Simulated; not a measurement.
# Ba2CoO6W, PBEsol: a self-consistent calculation at fixed positions

Program: an electronic-structure code (development build), plane waves with its own PAW datasets. The cell is strained, with displaced atoms. It was generated, and needn't be a real material.

## Input

Lengths are in Å, energies in eV and positions fractional. Keys for the starting density, mixing and convergence are left out.

```yaml
crystal:
  lattice:
    - [0.004187, 4.20841, 4.211833]
    - [4.221563, -0.007348, 4.223369]
    - [4.043732, 4.042115, 0.170482]
  atoms:
    - { symbol: Ba, position: [0.295851, 0.221882, 0.244818] }
    - { symbol: Ba, position: [0.740005, 0.759551, 0.760769] }
    - { symbol: Co, position: [0.988214, 0.989497, 0.048907] }
    - { symbol: O, position: [0.732311, 0.21624, 0.242749] }
    - { symbol: O, position: [0.266034, 0.73494, 0.24417] }
    - { symbol: O, position: [0.254731, 0.765317, 0.754026] }
    - { symbol: O, position: [0.76056, 0.285805, 0.732047] }
    - { symbol: O, position: [0.289357, 0.269051, 0.747982] }
    - { symbol: O, position: [0.774664, 0.694032, 0.247053] }
    - { symbol: W, position: [0.474492, 0.518513, 0.525466] }
kpoints:
  mp_grid: { grid: [4, 4, 4], shift: [0.0, 0.5, 0.0] }
magnetization:
  spin_polarized: false
scf:
  occupations: { method: fermi_dirac, width: 0.036 }
hamiltonian:
  pseudopotentials: { kind: paw }
  xc: pbesol
basis:
  ecutwfc: 420
```

## Result

- Free energy: -30445.3454 eV per cell, -3044.5345 eV per atom (its zero depends on the PAW datasets)
- Energy extrapolated to zero smearing: -30445.3233 eV per cell
- Valence electrons: 87
- k-points at the start of the run: 32
- Spin: not polarised

Electrons near each atom are the smooth valence density's integral over a sphere (radii in Å: Ba 1.40, Co 1.39, O 0.95, W 1.40). The spheres may overlap, only waves up to 11 Å⁻¹ are summed, and the values aren't ionic charges.

| Atom | Electrons |
|---|---|
| Ba 1 | 7.42 |
| Ba 2 | 7.39 |
| Co 3 | 16.95 |
| O 4 | 5.65 |
| O 5 | 5.64 |
| O 6 | 5.63 |
| O 7 | 5.59 |
| O 8 | 5.73 |
| O 9 | 5.63 |
| W 10 | 13.04 |

Long-wave Fourier components of the smooth valence density, as its integral over the cell times exp(-iG·r), in electrons:

| h k l | d, Å | Re | Im |
|---|---|---|---|
| 0 1 0 | 4.843 | 3.38 | 2.13 |
| 1 1 1 | 4.831 | 5.28 | -0.80 |
| 1 0 0 | 4.825 | 0.92 | -0.07 |
| 0 0 1 | 4.572 | 4.60 | -2.93 |
| 1 1 0 | 4.127 | 22.9 | 3.31 |
| 0 1 1 | 4.125 | 22.2 | -5.70 |
| 1 0 1 | 4.124 | 22.6 | -3.18 |
| 1 2 1 | 2.986 | 18.8 | -5.97 |
| 1 -1 0 | 2.982 | 16.3 | -1.45 |
| 2 1 1 | 2.977 | 17.4 | 2.86 |
| 0 1 -1 | 2.861 | 16.0 | 6.00 |
| 1 1 2 | 2.855 | 14.9 | -9.45 |
| 1 0 -1 | 2.853 | 15.1 | 6.37 |
| 0 2 1 | 2.540 | -3.79 | -0.92 |

This state isn't known to be the ground state.
